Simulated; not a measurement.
# Zr2Al3C5, a composed functional: a self-consistent calculation at fixed positions

Program: an electronic-structure code (development build), plane waves with its own PAW datasets. The cell is a crystal's, with a point defect. It was generated, and needn't be a real material.

## Input

Lengths are in Å, energies in eV and positions fractional. Keys for the starting density, mixing and convergence are left out.

```yaml
crystal:
  lattice:
    - [3.348051, 0.002463, -0.000527]
    - [-1.671892, 3.026572, -0.022364]
    - [-1.675481, 0.900671, 13.386157]
  atoms:
    - { symbol: Zr, position: [0.601958, 0.329823, 0.877249] }
    - { symbol: Al, position: [0.16792, 0.833798, 0.527353] }
    - { symbol: C, position: [0.981533, 0.995937, 0.00899] }
    - { symbol: C, position: [0.283186, 0.726745, 0.794098] }
    - { symbol: Al, position: [0.077631, 0.932266, 0.212596] }
    - { symbol: Zr, position: [0.889744, 0.085077, 0.688644] }
    - { symbol: C, position: [0.481713, 0.504905, 0.580758] }
    - { symbol: C, position: [0.329869, 0.52719, 0.201886] }
    - { symbol: Al, position: [0.494937, 0.561973, 0.345818] }
    - { symbol: C, position: [0.042273, 0.862731, 0.385009] }
kpoints:
  mp_grid: { grid: [6, 6, 2], shift: [0.0, 0.5, 0.5] }
magnetization:
  spin_polarized: false
scf:
  occupations: { method: fermi_dirac, width: 0.1113 }
  lower_state_search: "off"
hamiltonian:
  pseudopotentials: { kind: paw }
  xc: { exchange: rpw86, correlation: vwn5 }
total_charge: 2
basis:
  ecutwfc: 420
```

## Result

- Free energy: -11532.7622 eV per cell, -1153.2762 eV per atom (its zero depends on the PAW datasets)
- Energy extrapolated to zero smearing: -11532.6413 eV per cell
- Valence electrons: 51
- k-points at the start of the run: 36
- Spin: not polarised

Electrons near each atom are the smooth valence density's integral over a sphere (radii in Å: Zr 1.40, Al 1.40, C 1.06). The spheres may overlap, only waves up to 11 Å⁻¹ are summed, and the values aren't ionic charges.

| Atom | Electrons |
|---|---|
| Zr 1 | 9.97 |
| Al 2 | 2.72 |
| C 3 | 3.07 |
| C 4 | 3.89 |
| Al 5 | 2.74 |
| Zr 6 | 9.98 |
| C 7 | 3.85 |
| C 8 | 3.83 |
| Al 9 | 3.10 |
| C 10 | 3.98 |

Long-wave Fourier components of the smooth valence density, as its integral over the cell times exp(-iG·r), in electrons:

| h k l | d, Å | Re | Im |
|---|---|---|---|
| 0 0 1 | 13.392 | 0.05 | 13.2 |
| 0 0 2 | 6.696 | -7.79 | 3.27 |
| 0 0 3 | 4.464 | 0.96 | 3.92 |
| 0 0 4 | 3.348 | -5.29 | 4.22 |
| 0 1 0 | 3.022 | 1.06 | -2.31 |
| 0 1 1 | 2.987 | 4.40 | -1.51 |
| 1 0 0 | 2.922 | 0.45 | 1.26 |
| 1 -1 -1 | 2.919 | -0.98 | -1.34 |
| 0 1 -1 | 2.911 | -7.10 | -5.85 |
| 1 0 -1 | 2.904 | 2.99 | 2.47 |
| 1 -1 0 | 2.901 | 5.70 | 0.64 |
| 0 1 2 | 2.819 | -0.16 | -1.94 |
| 1 0 1 | 2.808 | -8.30 | -0.34 |
| 1 -1 -2 | 2.806 | -9.11 | -1.87 |

This state isn't known to be the ground state.
